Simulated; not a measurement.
# KScS2Mg3N3B, r2SCAN: a self-consistent calculation at fixed positions

Program: an electronic-structure code (development build), plane waves with its own PAW datasets. The cell is a stack of two films. It was generated, and needn't be a real material.

## Input

Lengths are in Å, energies in eV and positions fractional. Keys for the starting density, mixing and convergence are left out.

```yaml
crystal:
  lattice:
    - [7.560343, -0.025033, -0.00268]
    - [-0.486283, 3.483053, -0.019385]
    - [-0.002412, -0.039616, 7.183663]
  atoms:
    - { symbol: K, position: [0.551826, 0.455937, 0.450846] }
    - { symbol: Sc, position: [0.085502, 0.673173, 0.195858] }
    - { symbol: S, position: [0.30395, 0.338916, 0.064111] }
    - { symbol: S, position: [0.883115, 0.173946, 0.337047] }
    - { symbol: Mg, position: [0.548039, 0.425887, 0.852746] }
    - { symbol: Mg, position: [0.80189, 0.943403, 0.640949] }
    - { symbol: Mg, position: [0.24613, 0.919361, 0.643164] }
    - { symbol: "N", position: [0.548694, 0.955342, 0.641807] }
    - { symbol: "N", position: [0.853277, 0.48254, 0.852214] }
    - { symbol: "N", position: [0.195383, 0.468948, 0.851496] }
    - { symbol: B, position: [0.032167, 0.461323, 0.856824] }
kpoints:
  mp_grid: { grid: [3, 5, 3], shift: [0.0, 0.0, 0.0] }
magnetization:
  spin_polarized: false
scf:
  occupations: { method: fermi_dirac }
  lower_state_search: "off"
hamiltonian:
  pseudopotentials: { kind: paw }
  xc: r2scan
basis:
  ecutwfc: 500
```

## Result

- Free energy: -12589.3231 eV per cell, -1144.4839 eV per atom (its zero depends on the PAW datasets)
- Energy extrapolated to zero smearing: -12589.2807 eV per cell
- Valence electrons: 80
- k-points at the start of the run: 23
- Spin: not polarised

Electrons near each atom are the smooth valence density's integral over a sphere (radii in Å: K 1.40, Sc 1.40, S 1.32, Mg 1.40, N 1.02, B 1.15). The spheres may overlap, only waves up to 11 Å⁻¹ are summed, and the values aren't ionic charges.

| Atom | Electrons |
|---|---|
| K 1 | 8.24 |
| Sc 2 | 9.62 |
| S 3 | 5.67 |
| S 4 | 5.46 |
| Mg 5 | 9.08 |
| Mg 6 | 9.39 |
| Mg 7 | 8.94 |
| N 8 | 4.90 |
| N 9 | 5.03 |
| N 10 | 5.38 |
| B 11 | 4.79 |

Long-wave Fourier components of the smooth valence density, as its integral over the cell times exp(-iG·r), in electrons:

| h k l | d, Å | Re | Im |
|---|---|---|---|
| 1 0 0 | 7.484 | -0.29 | -1.21 |
| 0 0 1 | 7.183 | -4.17 | 16.8 |
| 1 0 -1 | 5.188 | 10.2 | 1.13 |
| 1 0 1 | 5.177 | 1.20 | -19.0 |
| 2 0 0 | 3.742 | -0.80 | -5.99 |
| 0 0 2 | 3.592 | -9.06 | -2.80 |
| 0 1 0 | 3.481 | -7.30 | 1.42 |
| 1 -1 0 | 3.343 | -0.49 | -5.02 |
| 2 0 -1 | 3.322 | 4.73 | 6.90 |
| 2 0 1 | 3.316 | 1.03 | -10.4 |
| 1 0 -2 | 3.241 | -1.83 | 5.51 |
| 1 0 2 | 3.235 | -17.0 | -3.83 |
| 0 1 -1 | 3.147 | -17.7 | -9.68 |
| 0 1 1 | 3.119 | -17.5 | 0.22 |

This state isn't known to be the ground state.
